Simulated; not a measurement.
# Ca4Cl4Ge4, PBE with spin-orbit coupling: a self-consistent calculation at fixed positions

Program: an electronic-structure code (development build), plane waves with its own PAW datasets. The cell is a known structure type with other elements put in, at an estimated volume. It was generated, and needn't be a real material.

## Input

Lengths are in Å, energies in eV and positions fractional. Keys for the starting density, mixing and convergence are left out.

```yaml
crystal:
  lattice:
    - [7.972553, 0.0, 0.0]
    - [0.0, 4.856741, 0.0]
    - [0.0, 0.0, 9.012793]
  atoms:
    - { symbol: Ca, position: [0.1484, 0.25, 0.0731] }
    - { symbol: Ca, position: [0.3516, 0.75, 0.5731] }
    - { symbol: Ca, position: [0.6484, 0.25, 0.4269] }
    - { symbol: Ca, position: [0.8516, 0.75, 0.9269] }
    - { symbol: Cl, position: [0.0214, 0.25, 0.6785] }
    - { symbol: Cl, position: [0.4786, 0.75, 0.1785] }
    - { symbol: Cl, position: [0.5214, 0.25, 0.8215] }
    - { symbol: Cl, position: [0.9786, 0.75, 0.3215] }
    - { symbol: Ge, position: [0.2655, 0.25, 0.3933] }
    - { symbol: Ge, position: [0.2345, 0.75, 0.8933] }
    - { symbol: Ge, position: [0.7655, 0.25, 0.1067] }
    - { symbol: Ge, position: [0.7345, 0.75, 0.6067] }
kpoints:
  mp_grid: { grid: [3, 4, 2], shift: [0.5, 0.0, 0.0] }
magnetization:
  noncollinear: true
  spin_orbit: true
scf:
  occupations: { method: cold, width: 0.01 }
hamiltonian:
  pseudopotentials: { kind: paw_fr }
  xc: pbe
basis:
  ecutwfc: 420
```

## Result

- Free energy: -28769.0226 eV per cell, -2397.4185 eV per atom (its zero depends on the PAW datasets)
- Energy extrapolated to zero smearing: -28769.0226 eV per cell
- Valence electrons: 124
- k-points at the start of the run: 12
- Spin: spinor wavefunctions, with every site's spin moment under 0.01 μB

Electrons near each atom are the smooth valence density's integral over a sphere (radii in Å: Ca 1.40, Cl 1.28, Ge 1.40). The spheres may overlap, only waves up to 11 Å⁻¹ are summed, and the values aren't ionic charges.

| Atom | Electrons |
|---|---|
| Ca 1 | 8.39 |
| Ca 2 | 8.39 |
| Ca 3 | 8.39 |
| Ca 4 | 8.39 |
| Cl 5 | 6.07 |
| Cl 6 | 6.07 |
| Cl 7 | 6.07 |
| Cl 8 | 6.07 |
| Ge 9 | 12.58 |
| Ge 10 | 12.58 |
| Ge 11 | 12.58 |
| Ge 12 | 12.58 |

Long-wave Fourier components of the smooth valence density, as its integral over the cell times exp(-iG·r), in electrons:

| h k l | d, Å | Re | Im |
|---|---|---|---|
| 1 0 1 | 5.971 | 11.3 | 0.00 |
| 1 0 -1 | 5.971 | 11.3 | 0.00 |
| 0 0 2 | 4.506 | 15.2 | 0.00 |
| 0 1 1 | 4.276 | -22.5 | 0.00 |
| 0 1 -1 | 4.276 | 22.5 | 0.00 |
| 2 0 0 | 3.986 | -32.8 | 0.00 |
| 1 0 2 | 3.923 | 23.5 | 0.00 |
| 1 0 -2 | 3.923 | -23.5 | 0.00 |
| 1 1 1 | 3.768 | 16.0 | 0.00 |
| 1 1 -1 | 3.768 | 16.0 | 0.00 |
| 1 -1 1 | 3.768 | -16.0 | 0.00 |
| 1 -1 -1 | 3.768 | -16.0 | 0.00 |
| 2 0 1 | 3.646 | -1.86 | 0.00 |
| 2 0 -1 | 3.646 | 1.86 | 0.00 |

A later search on this cell and these settings reached a state 15 meV per atom lower, so the state above isn't the ground state.
